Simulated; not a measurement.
# Na6Mo2F6N2, revPBE: a self-consistent calculation at fixed positions

Program: an electronic-structure code (development build), plane waves with its own PAW datasets. The cell is a known structure type with other elements put in, at an estimated volume. It was generated, and needn't be a real material.

## Input

Lengths are in Å, energies in eV and positions fractional. Keys for the starting density, mixing and convergence are left out.

```yaml
crystal:
  lattice:
    - [7.390896, 0.0, 0.0]
    - [0.0, 6.374512, 0.0]
    - [0.0, 0.0, 5.751116]
  atoms:
    - { symbol: Na, position: [0.244, 0.3277, 0.984] }
    - { symbol: Na, position: [0.256, 0.6723, 0.484] }
    - { symbol: Na, position: [0.756, 0.3277, 0.984] }
    - { symbol: Na, position: [0.744, 0.6723, 0.484] }
    - { symbol: Mo, position: [0.0, 0.8257, 0.0] }
    - { symbol: Mo, position: [0.5, 0.1743, 0.5] }
    - { symbol: F, position: [0.2056, 0.6902, 0.8975] }
    - { symbol: F, position: [0.2944, 0.3098, 0.3975] }
    - { symbol: F, position: [0.7944, 0.6902, 0.8975] }
    - { symbol: F, position: [0.7056, 0.3098, 0.3975] }
    - { symbol: Na, position: [0.5, 0.8386, 0.981] }
    - { symbol: Na, position: [0.0, 0.1614, 0.481] }
    - { symbol: "N", position: [0.5, 0.173, 0.8194] }
    - { symbol: "N", position: [0.0, 0.827, 0.3194] }
    - { symbol: F, position: [0.0, 0.101, 0.8975] }
    - { symbol: F, position: [0.5, 0.899, 0.3975] }
kpoints:
  mp_grid: { grid: [3, 3, 3], shift: [0.5, 0.5, 0.5] }
magnetization:
  spin_polarized: false
scf:
  occupations: { method: fermi_dirac }
  lower_state_search: "off"
hamiltonian:
  pseudopotentials: { kind: paw }
  xc: revpbe
total_charge: -1
basis:
  ecutwfc: 420
```

## Result

- Free energy: -24476.1065 eV per cell, -1529.7567 eV per atom (its zero depends on the PAW datasets)
- Energy extrapolated to zero smearing: -24475.9119 eV per cell
- Valence electrons: 135
- k-points at the start of the run: 8
- Spin: not polarised

Electrons near each atom are the smooth valence density's integral over a sphere (radii in Å: Na 1.40, Mo 1.40, F 0.96, N 1.02). The spheres may overlap, only waves up to 11 Å⁻¹ are summed, and the values aren't ionic charges.

| Atom | Electrons |
|---|---|
| Na 1 | 8.36 |
| Na 2 | 8.36 |
| Na 3 | 8.36 |
| Na 4 | 8.36 |
| Mo 5 | 13.91 |
| Mo 6 | 13.91 |
| F 7 | 6.81 |
| F 8 | 6.81 |
| F 9 | 6.81 |
| F 10 | 6.81 |
| Na 11 | 8.35 |
| Na 12 | 8.35 |
| N 13 | 4.85 |
| N 14 | 4.85 |
| F 15 | 6.82 |
| F 16 | 6.82 |

Long-wave Fourier components of the smooth valence density, as its integral over the cell times exp(-iG·r), in electrons:

| h k l | d, Å | Re | Im |
|---|---|---|---|
| 0 1 0 | 6.375 | 9.52 | 0.00 |
| 1 1 0 | 4.827 | 0.00 | 11.9 |
| 1 -1 0 | 4.827 | 0.00 | -11.9 |
| 1 0 1 | 4.539 | 18.8 | 1.82 |
| 1 0 -1 | 4.539 | 18.8 | -1.82 |
| 0 1 1 | 4.270 | -1.27 | 13.5 |
| 0 1 -1 | 4.270 | 1.27 | 13.5 |
| 1 1 1 | 3.697 | 4.50 | -0.06 |
| 1 1 -1 | 3.697 | 4.50 | 0.06 |
| 1 -1 1 | 3.697 | 4.50 | -0.06 |
| 1 -1 -1 | 3.697 | 4.50 | 0.06 |
| 2 0 0 | 3.695 | 3.97 | 0.00 |
| 2 1 0 | 3.197 | 46.8 | 0.00 |
| 2 -1 0 | 3.197 | 46.8 | 0.00 |

This state isn't known to be the ground state.
